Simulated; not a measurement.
# Pr6Tl2, PBE: a self-consistent calculation at fixed positions

Program: an electronic-structure code (development build), plane waves with its own PAW datasets. The cell matches entry 1537799 of the Crystallography Open Database, at 0.985 times its volume per atom.

## Input

Lengths are in Å, energies in eV and positions fractional. Keys for the starting density, mixing and convergence are left out.

```yaml
crystal:
  lattice:
    - [4.90192826, 0.0, 0.0]
    - [0.0, 4.90192826, 0.0]
    - [0.0, 0.0, 9.80385651]
  atoms:
    - { symbol: Pr, position: [0.0, 0.5, 0.25], spin: 2.0 }
    - { symbol: Pr, position: [0.0, 0.5, 0.75], spin: 2.0 }
    - { symbol: Pr, position: [0.5, 0.0, 0.25], spin: 2.0 }
    - { symbol: Pr, position: [0.5, 0.0, 0.75], spin: 2.0 }
    - { symbol: Pr, position: [0.5, 0.5, 0.0], spin: 2.0 }
    - { symbol: Pr, position: [0.5, 0.5, 0.5], spin: 2.0 }
    - { symbol: Tl, position: [0.0, 0.0, 0.0], spin: 0.0 }
    - { symbol: Tl, position: [0.0, 0.0, 0.5], spin: 0.0 }
kpoints:
  mp_grid: { grid: [4, 4, 2], shift: [0.0, 0.0, 0.0] }
magnetization:
  spin_polarized: true
scf:
  occupations: { method: fermi_dirac }
hamiltonian:
  pseudopotentials: { kind: paw }
  xc: pbe
basis:
  ecutwfc: 420
```

## Result

- Free energy: -64497.5963 eV per cell, -8062.1995 eV per atom (its zero depends on the PAW datasets)
- Energy extrapolated to zero smearing: -64497.0484 eV per cell
- Valence electrons: 104
- k-points at the start of the run: 20 (the crystal's symmetry wasn't imposed)
- Spin: collinear
- Total spin moment of the cell: about 16.1 μB

Electrons near each atom are the smooth valence density's integral over a sphere (radii in Å: Pr 1.40, Tl 1.40). The spheres may overlap, only waves up to 11 Å⁻¹ are summed, and the values aren't ionic charges. The spin moments are the program's own, from other spheres that don't overlap.

| Atom | Electrons | Spin moment, μB |
|---|---|---|
| Pr 1 | 10.55 | 2.45 |
| Pr 2 | 10.55 | 2.45 |
| Pr 3 | 10.55 | 2.45 |
| Pr 4 | 10.55 | 2.45 |
| Pr 5 | 10.55 | 2.45 |
| Pr 6 | 10.55 | 2.45 |
| Tl 7 | 11.42 | -0.04 |
| Tl 8 | 11.42 | -0.04 |

Long-wave Fourier components of the smooth valence density, as its integral over the cell times exp(-iG·r), in electrons:

| h k l | d, Å | Re | Im |
|---|---|---|---|
| 0 1 0 | 4.902 | 1.83 | 0.00 |
| 1 0 0 | 4.902 | 1.83 | 0.00 |
| 0 0 2 | 4.902 | 1.83 | 0.00 |
| 1 1 0 | 3.466 | 2.64 | 0.00 |
| 1 -1 0 | 3.466 | 2.63 | 0.00 |
| 0 1 2 | 3.466 | 2.63 | 0.00 |
| 0 1 -2 | 3.466 | 2.64 | 0.00 |
| 1 0 2 | 3.466 | 2.64 | 0.00 |
| 1 0 -2 | 3.466 | 2.63 | 0.00 |
| 1 1 2 | 2.830 | 43.6 | 0.00 |
| 1 1 -2 | 2.830 | 43.6 | 0.00 |
| 1 -1 2 | 2.830 | 43.6 | 0.00 |
| 1 -1 -2 | 2.830 | 43.6 | 0.00 |
| 0 2 0 | 2.451 | 34.7 | 0.00 |

This state isn't known to be the ground state. An open f shell has many self-consistent states, and a run often ends in a higher one.
